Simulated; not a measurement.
# Sn3TiAu, r2SCAN: a self-consistent calculation at fixed positions

Program: an electronic-structure code (development build), plane waves with its own PAW datasets. The cell is a known structure type with other elements put in, at an estimated volume. It was generated, and needn't be a real material.

## Input

Lengths are in Å, energies in eV and positions fractional. Keys for the starting density, mixing and convergence are left out.

```yaml
crystal:
  lattice:
    - [0.0, 4.63630206, 0.0]
    - [4.63630206, 0.0, 0.0]
    - [2.31815153, 2.31815153, -5.32098876]
  atoms:
    - { symbol: Sn, position: [0.75, 0.25, 0.5] }
    - { symbol: Sn, position: [0.25, 0.75, 0.5] }
    - { symbol: Sn, position: [0.429, 0.429, 0.142] }
    - { symbol: Ti, position: [0.659, 0.659, 0.682] }
    - { symbol: Au, position: [0.0, 0.0, 0.0] }
kpoints:
  mp_grid: { grid: [4, 4, 4], shift: [0.0, 0.0, 0.0] }
magnetization:
  spin_polarized: false
scf:
  occupations: { method: fermi_dirac, width: 0.0288 }
  lower_state_search: "off"
hamiltonian:
  pseudopotentials: { kind: paw }
  xc: r2scan
basis:
  ecutwfc: 500
```

## Result

- Free energy: -33780.3673 eV per cell, -6756.0735 eV per atom (its zero depends on the PAW datasets)
- Energy extrapolated to zero smearing: -33780.3602 eV per cell
- Valence electrons: 73
- k-points at the start of the run: 13
- Spin: not polarised

Electrons near each atom are the smooth valence density's integral over a sphere (radii in Å: Sn 1.40, Ti 1.40, Au 1.40). The spheres may overlap, only waves up to 11 Å⁻¹ are summed, and the values aren't ionic charges.

| Atom | Electrons |
|---|---|
| Sn 1 | 12.46 |
| Sn 2 | 12.46 |
| Sn 3 | 12.37 |
| Ti 4 | 11.39 |
| Au 5 | 17.65 |

Long-wave Fourier components of the smooth valence density, as its integral over the cell times exp(-iG·r), in electrons:

| h k l | d, Å | Re | Im |
|---|---|---|---|
| 0 0 1 | 5.321 | -3.72 | 0.29 |
| 0 1 1 | 4.250 | 0.53 | -3.26 |
| 1 0 1 | 4.250 | 0.53 | -3.26 |
| 0 1 0 | 4.250 | 0.53 | 3.26 |
| 1 0 0 | 4.250 | 0.53 | 3.26 |
| 1 -1 0 | 3.278 | 11.8 | 0.00 |
| 1 1 1 | 3.278 | 11.8 | 0.00 |
| 0 1 2 | 2.817 | 16.2 | 6.57 |
| 1 0 2 | 2.817 | 16.2 | 6.57 |
| 0 1 -1 | 2.817 | 16.2 | -6.57 |
| 1 0 -1 | 2.817 | 16.2 | -6.57 |
| 1 -1 1 | 2.791 | 28.2 | 0.30 |
| 1 -1 -1 | 2.791 | 28.2 | -0.30 |
| 1 1 0 | 2.791 | 28.2 | -0.30 |

This state isn't known to be the ground state.
